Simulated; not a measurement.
# MoKSc2F6, r2SCAN: a self-consistent calculation at fixed positions

Program: an electronic-structure code (development build), plane waves with its own PAW datasets. The cell is a known structure type with other elements put in, at an estimated volume. It was generated, and needn't be a real material.

## Input

Lengths are in Å, energies in eV and positions fractional. Keys for the starting density, mixing and convergence are left out.

```yaml
crystal:
  lattice:
    - [0.0, 4.115816, 4.115816]
    - [4.115816, 0.0, 4.115816]
    - [4.115816, 4.115816, 0.0]
  atoms:
    - { symbol: Mo, position: [0.0, 0.0, 0.0] }
    - { symbol: K, position: [0.5, 0.5, 0.5] }
    - { symbol: Sc, position: [0.25, 0.25, 0.25] }
    - { symbol: Sc, position: [0.75, 0.75, 0.75] }
    - { symbol: F, position: [0.773, 0.227, 0.227] }
    - { symbol: F, position: [0.227, 0.773, 0.227] }
    - { symbol: F, position: [0.227, 0.773, 0.773] }
    - { symbol: F, position: [0.773, 0.227, 0.773] }
    - { symbol: F, position: [0.227, 0.227, 0.773] }
    - { symbol: F, position: [0.773, 0.773, 0.227] }
kpoints:
  mp_grid: { grid: [4, 4, 4], shift: [0.0, 0.0, 0.0] }
magnetization:
  spin_polarized: false
scf:
  occupations: { method: fermi_dirac }
  lower_state_search: "off"
hamiltonian:
  pseudopotentials: { kind: paw }
  xc: r2scan
basis:
  ecutwfc: 500
```

## Result

- Free energy: -15647.5630 eV per cell, -1564.7563 eV per atom (its zero depends on the PAW datasets)
- Energy extrapolated to zero smearing: -15647.3705 eV per cell
- Valence electrons: 87
- k-points at the start of the run: 8
- Spin: not polarised

Electrons near each atom are the smooth valence density's integral over a sphere (radii in Å: Mo 1.40, K 1.40, Sc 1.40, F 0.96). The spheres may overlap, only waves up to 11 Å⁻¹ are summed, and the values aren't ionic charges.

| Atom | Electrons |
|---|---|
| Mo 1 | 14.44 |
| K 2 | 8.28 |
| Sc 3 | 9.32 |
| Sc 4 | 9.32 |
| F 5 | 6.83 |
| F 6 | 6.83 |
| F 7 | 6.83 |
| F 8 | 6.83 |
| F 9 | 6.83 |
| F 10 | 6.83 |

Long-wave Fourier components of the smooth valence density, as its integral over the cell times exp(-iG·r), in electrons:

| h k l | d, Å | Re | Im |
|---|---|---|---|
| 0 0 1 | 4.753 | 9.24 | 0.00 |
| 0 1 0 | 4.753 | 9.24 | 0.00 |
| 1 0 0 | 4.753 | 9.24 | 0.00 |
| 1 1 1 | 4.753 | 9.24 | 0.00 |
| 0 1 1 | 4.116 | 13.5 | 0.00 |
| 1 0 1 | 4.116 | 13.5 | 0.00 |
| 1 1 0 | 4.116 | 13.5 | 0.00 |
| 0 1 -1 | 2.910 | 14.9 | 0.00 |
| 1 0 -1 | 2.910 | 14.9 | 0.00 |
| 1 1 2 | 2.910 | 14.9 | 0.00 |
| 1 2 1 | 2.910 | 14.9 | 0.00 |
| 1 -1 0 | 2.910 | 14.9 | 0.00 |
| 2 1 1 | 2.910 | 14.9 | 0.00 |
| 0 1 2 | 2.482 | 0.81 | 0.00 |

This state isn't known to be the ground state.
